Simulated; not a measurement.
# Li2P2H4O4, r2SCAN: a self-consistent calculation at fixed positions

Program: an electronic-structure code (development build), plane waves with its own PAW datasets. The cell is a known structure type with other elements put in, at an estimated volume, with no exact symmetry. It was generated, and needn't be a real material.

## Input

Lengths are in Å, energies in eV and positions fractional. Keys for the starting density, mixing and convergence are left out.

```yaml
crystal:
  lattice:
    - [0.01475948, 5.13524, -0.05985192]
    - [4.77528434, -2.55462016, 0.03983462]
    - [2.08284337, 0.07572688, -6.59984032]
  atoms:
    - { symbol: Li, position: [0.274025, 0.008701, 0.993243] }
    - { symbol: Li, position: [0.734783, 0.989971, 0.99472] }
    - { symbol: P, position: [0.810751, 0.613513, 0.727342] }
    - { symbol: P, position: [0.198363, 0.381012, 0.271907] }
    - { symbol: H, position: [0.678402, 0.695042, 0.565129] }
    - { symbol: H, position: [0.988866, 0.337531, 0.419648] }
    - { symbol: H, position: [0.351408, 0.336913, 0.420589] }
    - { symbol: H, position: [0.0339, 0.686559, 0.591122] }
    - { symbol: O, position: [0.910193, 0.828211, 0.871172] }
    - { symbol: O, position: [0.078069, 0.172371, 0.14657] }
    - { symbol: O, position: [0.651279, 0.28535, 0.850843] }
    - { symbol: O, position: [0.361584, 0.709611, 0.163848] }
kpoints:
  mp_grid: { grid: [4, 4, 3], shift: [0.5, 0.5, 0.0] }
magnetization:
  spin_polarized: false
scf:
  occupations: { method: fermi_dirac, width: 0.012 }
  lower_state_search: "off"
hamiltonian:
  pseudopotentials: { kind: paw }
  xc: r2scan
basis:
  ecutwfc: 500
```

## Result

- Free energy: -4272.7214 eV per cell, -356.0601 eV per atom (its zero depends on the PAW datasets)
- Energy extrapolated to zero smearing: -4272.7214 eV per cell
- Valence electrons: 44
- k-points at the start of the run: 24
- Spin: not polarised

Electrons near each atom are the smooth valence density's integral over a sphere (radii in Å: Li 1.40, P 1.39, H 0.66, O 0.95). The spheres may overlap, only waves up to 11 Å⁻¹ are summed, and the values aren't ionic charges.

| Atom | Electrons |
|---|---|
| Li 1 | 3.57 |
| Li 2 | 3.86 |
| P 3 | 7.15 |
| P 4 | 7.88 |
| H 5 | 0.77 |
| H 6 | 0.83 |
| H 7 | 0.83 |
| H 8 | 0.87 |
| O 9 | 5.80 |
| O 10 | 5.91 |
| O 11 | 5.90 |
| O 12 | 5.92 |

Long-wave Fourier components of the smooth valence density, as its integral over the cell times exp(-iG·r), in electrons:

| h k l | d, Å | Re | Im |
|---|---|---|---|
| 0 0 1 | 6.603 | 14.7 | -0.60 |
| 0 1 0 | 4.564 | 1.26 | 0.03 |
| 1 -1 0 | 4.478 | 4.98 | 0.70 |
| 1 0 0 | 4.472 | 4.99 | 0.53 |
| 0 1 1 | 4.423 | 4.59 | 0.25 |
| 1 0 1 | 4.026 | -15.2 | 1.16 |
| 1 -1 -1 | 3.946 | -15.2 | 0.53 |
| 1 -1 1 | 3.505 | 15.9 | -0.74 |
| 1 0 -1 | 3.447 | 15.3 | 0.68 |
| 0 1 -1 | 3.319 | 9.64 | -0.35 |
| 0 0 2 | 3.301 | -3.39 | 0.84 |
| 0 1 2 | 3.161 | 8.91 | 0.52 |
| 1 0 2 | 2.896 | -9.44 | 0.91 |
| 1 -1 -2 | 2.835 | -8.89 | -1.00 |

This state isn't known to be the ground state.
